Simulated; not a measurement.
# Ni2O4H4, B3LYP5: a self-consistent calculation at fixed positions

Program: an electronic-structure code (development build), plane waves with its own PAW datasets. The cell is a known structure type with other elements put in, at an estimated volume. It was generated, and needn't be a real material.

## Input

Lengths are in Å, energies in eV and positions fractional. Keys for the starting density, mixing and convergence are left out.

```yaml
crystal:
  lattice:
    - [3.043371, 0.0, 0.0]
    - [1.521685, -6.210657, 0.0]
    - [0.0, 0.0, -3.84238]
  atoms:
    - { symbol: Ni, position: [0.6863, 0.6274, 0.75] }
    - { symbol: Ni, position: [0.3137, 0.3726, 0.25] }
    - { symbol: O, position: [0.2842, 0.4316, 0.75] }
    - { symbol: O, position: [0.7158, 0.5684, 0.25] }
    - { symbol: O, position: [0.0724, 0.8552, 0.75] }
    - { symbol: O, position: [0.9276, 0.1448, 0.25] }
    - { symbol: H, position: [0.006582, 0.986836, 0.618251] }
    - { symbol: H, position: [0.993418, 0.013164, 0.118251] }
    - { symbol: H, position: [0.993418, 0.013164, 0.381749] }
    - { symbol: H, position: [0.006582, 0.986836, 0.881749] }
kpoints:
  mp_grid: { grid: [4, 2, 3], shift: [0, 0, 0] }
magnetization:
  spin_polarized: false
scf:
  occupations: { method: fermi_dirac }
hamiltonian:
  pseudopotentials: { kind: paw }
  xc: b3lyp5
total_charge: 1
basis:
  ecutwfc: 420
```

## Result

The hybrid ran on the mesh above. Its free energy and density were then corrected to a 6×3×5 mesh, by adding the change that a BLYP run showed between the two meshes.

- Free energy: -14022.1671 eV per cell, -1402.2167 eV per atom (its zero depends on the PAW datasets)
- Valence electrons: 63
- k-points at the start of the run: 12
- Spin: not polarised

Electrons near each atom are the smooth valence density's integral over a sphere (radii in Å: Ni 1.38, O 0.95, H 0.66). The spheres may overlap, only waves up to 11 Å⁻¹ are summed, and the values aren't ionic charges.

| Atom | Electrons |
|---|---|
| Ni 1 | 18.04 |
| Ni 2 | 18.04 |
| O 3 | 5.63 |
| O 4 | 5.63 |
| O 5 | 6.04 |
| O 6 | 6.04 |
| H 7 | 1.20 |
| H 8 | 1.20 |
| H 9 | 1.20 |
| H 10 | 1.20 |

Long-wave Fourier components of the smooth valence density, as its integral over the cell times exp(-iG·r), in electrons:

| h k l | d, Å | Re | Im |
|---|---|---|---|
| 0 1 0 | 6.211 | -23.3 | 0.00 |
| 0 1 1 | 3.268 | -23.6 | 0.00 |
| 0 1 -1 | 3.268 | 23.6 | 0.00 |
| 0 2 0 | 3.105 | 4.99 | 0.00 |
| 1 0 0 | 2.956 | -2.43 | 0.00 |
| 1 1 0 | 2.956 | -2.43 | 0.00 |
| 1 -1 0 | 2.452 | 30.5 | 0.00 |
| 1 2 0 | 2.452 | 30.5 | 0.00 |
| 0 2 1 | 2.415 | 10.7 | 0.00 |
| 0 2 -1 | 2.415 | -10.7 | 0.00 |
| 1 0 1 | 2.343 | -11.4 | 0.00 |
| 1 0 -1 | 2.343 | 11.4 | 0.00 |
| 1 1 1 | 2.343 | 11.4 | 0.00 |
| 1 1 -1 | 2.343 | -11.4 | 0.00 |

This state isn't known to be the ground state.
